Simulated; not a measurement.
# Ta4Bi2, PBEsol: a self-consistent calculation at fixed positions

Program: an electronic-structure code (development build), plane waves with its own PAW datasets. The cell is a known structure type with other elements put in, at an estimated volume. It was generated, and needn't be a real material.

## Input

Lengths are in Å, energies in eV and positions fractional. Keys for the starting density, mixing and convergence are left out.

```yaml
crystal:
  lattice:
    - [5.028587, 0.0, 0.0]
    - [-2.514293, 4.354888, 0.0]
    - [0.0, 0.0, 6.005653]
  atoms:
    - { symbol: Ta, position: [0.0, 0.0, 0.0] }
    - { symbol: Ta, position: [0.0, 0.0, 0.5] }
    - { symbol: Ta, position: [0.3333, 0.6667, 0.75] }
    - { symbol: Ta, position: [0.6666, 0.3333, 0.25] }
    - { symbol: Bi, position: [0.3333, 0.6667, 0.25] }
    - { symbol: Bi, position: [0.6666, 0.3333, 0.75] }
kpoints:
  mp_grid: { grid: [4, 4, 3], shift: [0.0, 0.0, 0.5] }
magnetization:
  spin_polarized: false
scf:
  occupations: { method: fermi_dirac, width: 0.0109 }
  lower_state_search: "off"
hamiltonian:
  pseudopotentials: { kind: paw }
  xc: pbesol
basis:
  ecutwfc: 420
```

## Result

- Free energy: -63705.7618 eV per cell, -10617.6270 eV per atom (its zero depends on the PAW datasets)
- Energy extrapolated to zero smearing: -63705.7592 eV per cell
- Valence electrons: 82
- k-points at the start of the run: 14
- Spin: not polarised

Electrons near each atom are the smooth valence density's integral over a sphere (radii in Å: Ta 1.40, Bi 1.40). The spheres may overlap, only waves up to 11 Å⁻¹ are summed, and the values aren't ionic charges.

| Atom | Electrons |
|---|---|
| Ta 1 | 10.95 |
| Ta 2 | 10.95 |
| Ta 3 | 11.10 |
| Ta 4 | 11.10 |
| Bi 5 | 13.05 |
| Bi 6 | 13.05 |

Long-wave Fourier components of the smooth valence density, as its integral over the cell times exp(-iG·r), in electrons:

| h k l | d, Å | Re | Im |
|---|---|---|---|
| 0 1 0 | 4.355 | -1.57 | 0.00 |
| 1 0 0 | 4.355 | -1.58 | -0.01 |
| 1 -1 0 | 4.355 | -1.58 | -0.01 |
| 0 1 1 | 3.526 | 2.50 | 0.00 |
| 0 1 -1 | 3.526 | -2.50 | 0.00 |
| 1 0 1 | 3.526 | -2.50 | 0.00 |
| 1 0 -1 | 3.526 | 2.50 | 0.00 |
| 1 -1 1 | 3.526 | 2.50 | 0.00 |
| 1 -1 -1 | 3.526 | -2.50 | 0.00 |
| 0 0 2 | 3.003 | -16.1 | 0.00 |
| 1 1 0 | 2.514 | 33.1 | 0.01 |
| 1 -2 0 | 2.514 | 33.1 | 0.01 |
| 2 -1 0 | 2.514 | 33.1 | 0.01 |
| 0 1 2 | 2.472 | 21.0 | 0.00 |

This state isn't known to be the ground state.
